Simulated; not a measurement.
# Nb3Mn3Ge3, PBE: a self-consistent calculation at fixed positions

Program: an electronic-structure code (development build), plane waves with its own PAW datasets. The cell is disordered. It was generated, and needn't be a real material.

## Input

Lengths are in Å, energies in eV and positions fractional. Keys for the starting density, mixing and convergence are left out.

```yaml
crystal:
  lattice:
    - [5.97129, -0.016857, -0.357005]
    - [0.331743, 3.801642, 0.193042]
    - [-0.795103, 0.428315, 6.086503]
  atoms:
    - { symbol: Nb, position: [0.849602, 0.932021, 0.414878] }
    - { symbol: Nb, position: [0.671347, 0.41749, 0.650137] }
    - { symbol: Nb, position: [0.66079, 0.466592, 0.085446] }
    - { symbol: Mn, position: [0.011743, 0.701363, 0.94031] }
    - { symbol: Mn, position: [0.377643, 0.739942, 0.307266] }
    - { symbol: Mn, position: [0.18677, 0.488927, 0.63458] }
    - { symbol: Ge, position: [0.14719, 0.27293, 0.288119] }
    - { symbol: Ge, position: [0.267501, 0.141695, 0.98103] }
    - { symbol: Ge, position: [0.418591, 0.944839, 0.703403] }
kpoints:
  mp_grid: { grid: [3, 5, 3], shift: [0.0, 0.0, 0.5] }
magnetization:
  spin_polarized: false
scf:
  occupations: { method: fermi_dirac }
  lower_state_search: "off"
hamiltonian:
  pseudopotentials: { kind: paw }
  xc: pbe
basis:
  ecutwfc: 420
```

## Result

- Free energy: -38232.7868 eV per cell, -4248.0874 eV per atom (its zero depends on the PAW datasets)
- Energy extrapolated to zero smearing: -38232.5953 eV per cell
- Valence electrons: 126
- k-points at the start of the run: 23
- Spin: not polarised

Electrons near each atom are the smooth valence density's integral over a sphere (radii in Å: Nb 1.40, Mn 1.40, Ge 1.40). The spheres may overlap, only waves up to 11 Å⁻¹ are summed, and the values aren't ionic charges.

| Atom | Electrons |
|---|---|
| Nb 1 | 11.51 |
| Nb 2 | 11.66 |
| Nb 3 | 11.40 |
| Mn 4 | 14.71 |
| Mn 5 | 15.05 |
| Mn 6 | 15.11 |
| Ge 7 | 13.71 |
| Ge 8 | 13.76 |
| Ge 9 | 13.67 |

Long-wave Fourier components of the smooth valence density, as its integral over the cell times exp(-iG·r), in electrons:

| h k l | d, Å | Re | Im |
|---|---|---|---|
| 0 0 1 | 5.995 | -1.74 | 1.43 |
| 1 0 0 | 5.843 | -0.25 | -23.9 |
| 1 0 -1 | 4.675 | 5.27 | 1.52 |
| 1 0 1 | 3.822 | 5.04 | -5.35 |
| 0 1 0 | 3.778 | -8.58 | 4.28 |
| 0 1 1 | 3.395 | -1.32 | -4.54 |
| 1 1 0 | 3.334 | -10.5 | -7.06 |
| 1 -1 0 | 3.033 | -1.81 | -3.29 |
| 0 1 -1 | 3.029 | 1.88 | 0.45 |
| 0 0 2 | 2.998 | -4.43 | -1.50 |
| 1 -1 -1 | 2.961 | -10.6 | -13.8 |
| 2 0 0 | 2.922 | -12.3 | -2.73 |
| 1 1 -1 | 2.917 | 3.73 | 4.84 |
| 1 0 -2 | 2.913 | 9.89 | -3.77 |

This state isn't known to be the ground state.
